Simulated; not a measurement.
# TiPd3, PBE: a self-consistent calculation at fixed positions

Program: an electronic-structure code (development build), plane waves with its own PAW datasets. The cell is strained, with displaced atoms. It was generated, and needn't be a real material.

## Input

Lengths are in Å, energies in eV and positions fractional. Keys for the starting density, mixing and convergence are left out.

```yaml
crystal:
  lattice:
    - [3.778504, -0.028436, -0.003838]
    - [-0.028436, 3.702819, 0.032662]
    - [-0.003838, 0.032662, 3.772578]
  atoms:
    - { symbol: Ti, position: [0.978606, 0.035266, 0.071812] }
    - { symbol: Pd, position: [0.030609, 0.545971, 0.518105] }
    - { symbol: Pd, position: [0.475858, 0.010133, 0.52024] }
    - { symbol: Pd, position: [0.407747, 0.487665, 0.963662] }
kpoints:
  mp_grid: { grid: [5, 5, 5], shift: [0.0, 0.0, 0.5] }
magnetization:
  spin_polarized: false
scf:
  occupations: { method: fermi_dirac }
  lower_state_search: "off"
hamiltonian:
  pseudopotentials: { kind: paw }
  xc: pbe
basis:
  ecutwfc: 420
```

## Result

- Free energy: -23417.7440 eV per cell, -5854.4360 eV per atom (its zero depends on the PAW datasets)
- Energy extrapolated to zero smearing: -23417.7169 eV per cell
- Valence electrons: 66
- k-points at the start of the run: 63
- Spin: not polarised

Electrons near each atom are the smooth valence density's integral over a sphere (radii in Å: Ti 1.40, Pd 1.40). The spheres may overlap, only waves up to 11 Å⁻¹ are summed, and the values aren't ionic charges.

| Atom | Electrons |
|---|---|
| Ti 1 | 11.39 |
| Pd 2 | 18.05 |
| Pd 3 | 17.86 |
| Pd 4 | 18.04 |

Long-wave Fourier components of the smooth valence density, as its integral over the cell times exp(-iG·r), in electrons:

| h k l | d, Å | Re | Im |
|---|---|---|---|
| 1 0 0 | 3.778 | -2.96 | -10.9 |
| 0 0 1 | 3.772 | -6.02 | 2.54 |
| 0 1 0 | 3.702 | -4.60 | 0.06 |
| 1 0 -1 | 2.672 | -4.74 | 3.71 |
| 1 0 1 | 2.667 | -0.53 | -6.28 |
| 0 1 1 | 2.666 | -5.53 | -9.41 |
| 1 -1 0 | 2.665 | -5.34 | 4.06 |
| 1 1 0 | 2.624 | -4.85 | 9.62 |
| 0 1 -1 | 2.619 | -4.06 | 0.55 |
| 1 -1 -1 | 2.191 | 27.9 | 10.7 |
| 1 1 1 | 2.166 | 24.8 | -1.26 |
| 1 -1 1 | 2.162 | 27.8 | 5.58 |
| 1 1 -1 | 2.143 | 27.8 | 4.06 |
| 2 0 0 | 1.889 | 19.6 | 6.84 |

This state isn't known to be the ground state.
